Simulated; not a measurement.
# PbDy, a composed functional: a self-consistent calculation at fixed positions

Program: an electronic-structure code (development build), plane waves with its own PAW datasets. The cell is a known structure type with other elements put in, at an estimated volume. It was generated, and needn't be a real material.

## Input

Lengths are in Å, energies in eV and positions fractional. Keys for the starting density, mixing and convergence are left out.

```yaml
crystal:
  lattice:
    - [0.0, 3.06323152, 3.06323152]
    - [3.06323152, 0.0, 3.06323152]
    - [3.06323152, 3.06323152, 0.0]
  atoms:
    - { symbol: Pb, position: [0.0, 0.0, 0.0] }
    - { symbol: Dy, position: [0.5, 0.5, 0.5] }
kpoints:
  mp_grid: { grid: [5, 5, 5], shift: [0.0, 0.0, 0.0] }
magnetization:
  spin_polarized: false
scf:
  occupations: { method: fermi_dirac }
  lower_state_search: "off"
hamiltonian:
  pseudopotentials: { kind: paw }
  xc: { exchange: rpw86, correlation: pbe }
basis:
  ecutwfc: 420
```

## Result

- Free energy: -22658.0635 eV per cell, -11329.0318 eV per atom (its zero depends on the PAW datasets)
- Energy extrapolated to zero smearing: -22657.6806 eV per cell
- Valence electrons: 34
- k-points at the start of the run: 10
- Spin: not polarised

Electrons near each atom are the smooth valence density's integral over a sphere (radii in Å: Pb 1.40, Dy 1.40). The spheres may overlap, only waves up to 11 Å⁻¹ are summed, and the values aren't ionic charges.

| Atom | Electrons |
|---|---|
| Pb 1 | 12.25 |
| Dy 2 | 17.94 |

Long-wave Fourier components of the smooth valence density, as its integral over the cell times exp(-iG·r), in electrons:

| h k l | d, Å | Re | Im |
|---|---|---|---|
| 0 0 1 | 3.537 | -5.28 | 0.00 |
| 0 1 0 | 3.537 | -5.28 | 0.00 |
| 1 0 0 | 3.537 | -5.28 | 0.00 |
| 1 1 1 | 3.537 | -5.28 | 0.00 |
| 0 1 1 | 3.063 | 20.4 | 0.00 |
| 1 0 1 | 3.063 | 20.4 | 0.00 |
| 1 1 0 | 3.063 | 20.4 | 0.00 |
| 0 1 -1 | 2.166 | 14.4 | 0.00 |
| 1 0 -1 | 2.166 | 14.4 | 0.00 |
| 1 1 2 | 2.166 | 14.4 | 0.00 |
| 1 2 1 | 2.166 | 14.4 | 0.00 |
| 1 -1 0 | 2.166 | 14.4 | 0.00 |
| 2 1 1 | 2.166 | 14.4 | 0.00 |
| 0 1 2 | 1.847 | -4.24 | 0.00 |

This state isn't known to be the ground state.
